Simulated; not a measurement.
# NiO2Pt2, a composed functional: a self-consistent calculation at fixed positions

Program: an electronic-structure code (development build), plane waves with its own PAW datasets. The cell is a known structure type with other elements put in, at an estimated volume. It was generated, and needn't be a real material.

## Input

Lengths are in Å, energies in eV and positions fractional. Keys for the starting density, mixing and convergence are left out.

```yaml
crystal:
  lattice:
    - [0.0, 2.753394, 0.0]
    - [2.384531, -1.376697, 0.0]
    - [-0.794837, 1.376697, -7.585602]
  atoms:
    - { symbol: Ni, position: [0.0, 0.0, 0.0], spin: 2.0 }
    - { symbol: O, position: [0.3894, 0.6521, 0.8733], spin: 0.0 }
    - { symbol: O, position: [0.6106, 0.3479, 0.1267], spin: 0.0 }
    - { symbol: Pt, position: [0.7911, 0.22333, 0.64113], spin: 0.0 }
    - { symbol: Pt, position: [0.2089, 0.77667, 0.35887], spin: 0.0 }
kpoints:
  mp_grid: { grid: [7, 7, 3], shift: [0, 0, 0] }
magnetization:
  spin_polarized: true
scf:
  occupations: { method: fermi_dirac }
hamiltonian:
  pseudopotentials: { kind: paw }
  xc:
    exchange: pbe
    correlation: pbe
    exx: [{ coeff: 0.384, omega: 1.077 }, { coeff: 0.092 }]
basis:
  ecutwfc: 420
```

## Result

- Free energy: -32016.2868 eV per cell, -6403.2574 eV per atom (its zero depends on the PAW datasets)
- Energy extrapolated to zero smearing: -32016.2673 eV per cell
- Valence electrons: 66
- k-points at the start of the run: 74
- Spin: collinear
- Total spin moment of the cell: about -0.8 μB

Electrons near each atom are the smooth valence density's integral over a sphere (radii in Å: Ni 1.38, O 0.95, Pt 1.40). The spheres may overlap, only waves up to 11 Å⁻¹ are summed, and the values aren't ionic charges. The spin moments are the program's own, from other spheres that don't overlap.

| Atom | Electrons | Spin moment, μB |
|---|---|---|
| Ni 1 | 19.53 | 1.22 |
| O 2 | 5.83 | -0.15 |
| O 3 | 5.83 | -0.15 |
| Pt 4 | 17.14 | -0.85 |
| Pt 5 | 17.14 | -0.85 |

Long-wave Fourier components of the smooth valence density, as its integral over the cell times exp(-iG·r), in electrons:

| h k l | d, Å | Re | Im |
|---|---|---|---|
| 0 0 1 | 7.586 | 4.19 | 0.00 |
| 0 0 2 | 3.793 | 9.56 | 0.00 |
| 0 0 3 | 2.529 | 22.6 | 0.00 |
| 0 1 0 | 2.372 | 10.4 | 0.00 |
| 1 0 0 | 2.372 | 10.5 | 0.00 |
| 1 -1 1 | 2.372 | 10.5 | 0.00 |
| 0 1 -1 | 2.334 | -1.10 | 0.00 |
| 1 0 1 | 2.334 | -3.62 | 0.00 |
| 1 -1 0 | 2.334 | -3.62 | 0.00 |
| 0 1 1 | 2.199 | 14.4 | 0.00 |
| 1 0 -1 | 2.199 | 13.2 | 0.00 |
| 1 -1 2 | 2.199 | 13.2 | 0.00 |
| 0 1 -2 | 2.112 | 29.4 | 0.00 |
| 1 0 2 | 2.112 | 27.8 | 0.00 |

This state isn't known to be the ground state.
